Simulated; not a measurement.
# Se4HgIn2, r2SCAN0: a self-consistent calculation at fixed positions

Program: an electronic-structure code (development build), plane waves with its own PAW datasets. The cell is strained, with displaced atoms. It was generated, and needn't be a real material.

## Input

Lengths are in Å, energies in eV and positions fractional. Keys for the starting density, mixing and convergence are left out.

```yaml
crystal:
  lattice:
    - [-0.065377, 5.999496, -0.076844]
    - [5.694866, -0.065377, 0.045614]
    - [2.768055, 3.045716, -5.916603]
  atoms:
    - { symbol: Se, position: [0.387439, 0.434691, 0.655932] }
    - { symbol: Se, position: [0.564338, 0.119994, 0.251334] }
    - { symbol: Se, position: [0.920618, 0.888752, 0.675716] }
    - { symbol: Se, position: [0.17551, 0.668895, 0.240502] }
    - { symbol: Hg, position: [0.06811, 0.088102, 0.955684] }
    - { symbol: In, position: [0.769457, 0.262352, 0.518194] }
    - { symbol: In, position: [0.480179, 0.508745, 0.02331] }
kpoints:
  mp_grid: { grid: [2, 2, 2], shift: [0, 0, 0] }
magnetization:
  spin_polarized: false
scf:
  occupations: { method: fermi_dirac }
hamiltonian:
  pseudopotentials: { kind: paw }
  xc: r2scan0
basis:
  ecutwfc: 500
```

## Result

The hybrid ran on the mesh above. Its free energy and density were then corrected to a 4×4×3 mesh, by adding the change that an r2SCAN run showed between the two meshes.

- Free energy: -46960.2837 eV per cell, -6708.6120 eV per atom (its zero depends on the PAW datasets)
- Valence electrons: 110
- k-points at the start of the run: 8
- Spin: not polarised

Electrons near each atom are the smooth valence density's integral over a sphere (radii in Å: Se 1.40, Hg 1.40, In 1.40). The spheres may overlap, only waves up to 11 Å⁻¹ are summed, and the values aren't ionic charges.

| Atom | Electrons |
|---|---|
| Se 1 | 15.21 |
| Se 2 | 15.01 |
| Se 3 | 15.04 |
| Se 4 | 15.15 |
| Hg 5 | 18.59 |
| In 6 | 11.47 |
| In 7 | 11.54 |

Long-wave Fourier components of the smooth valence density, as the integral over the cell of the density times exp(-iG·r), in electrons:

| h k l | d, Å | Re | Im |
|---|---|---|---|
| 0 0 1 | 5.899 | 2.99 | 0.49 |
| 1 0 1 | 5.403 | -0.77 | -2.47 |
| 1 0 0 | 5.291 | 1.31 | -7.25 |
| 0 1 0 | 5.159 | 4.40 | -12.5 |
| 0 1 1 | 5.097 | 8.86 | 3.14 |
| 1 -1 0 | 4.175 | 15.0 | 1.34 |
| 1 1 1 | 4.084 | 9.40 | -12.1 |
| 1 -1 1 | 3.456 | 12.7 | 46.5 |
| 1 1 2 | 3.368 | 41.1 | -50.6 |
| 1 -1 -1 | 3.362 | 21.6 | -41.9 |
| 1 1 0 | 3.348 | 35.0 | 29.5 |
| 1 0 2 | 3.328 | 7.22 | 15.2 |
| 0 1 -1 | 3.259 | 2.81 | 0.85 |
| 1 0 -1 | 3.250 | 7.50 | -24.8 |

This state isn't known to be the ground state.
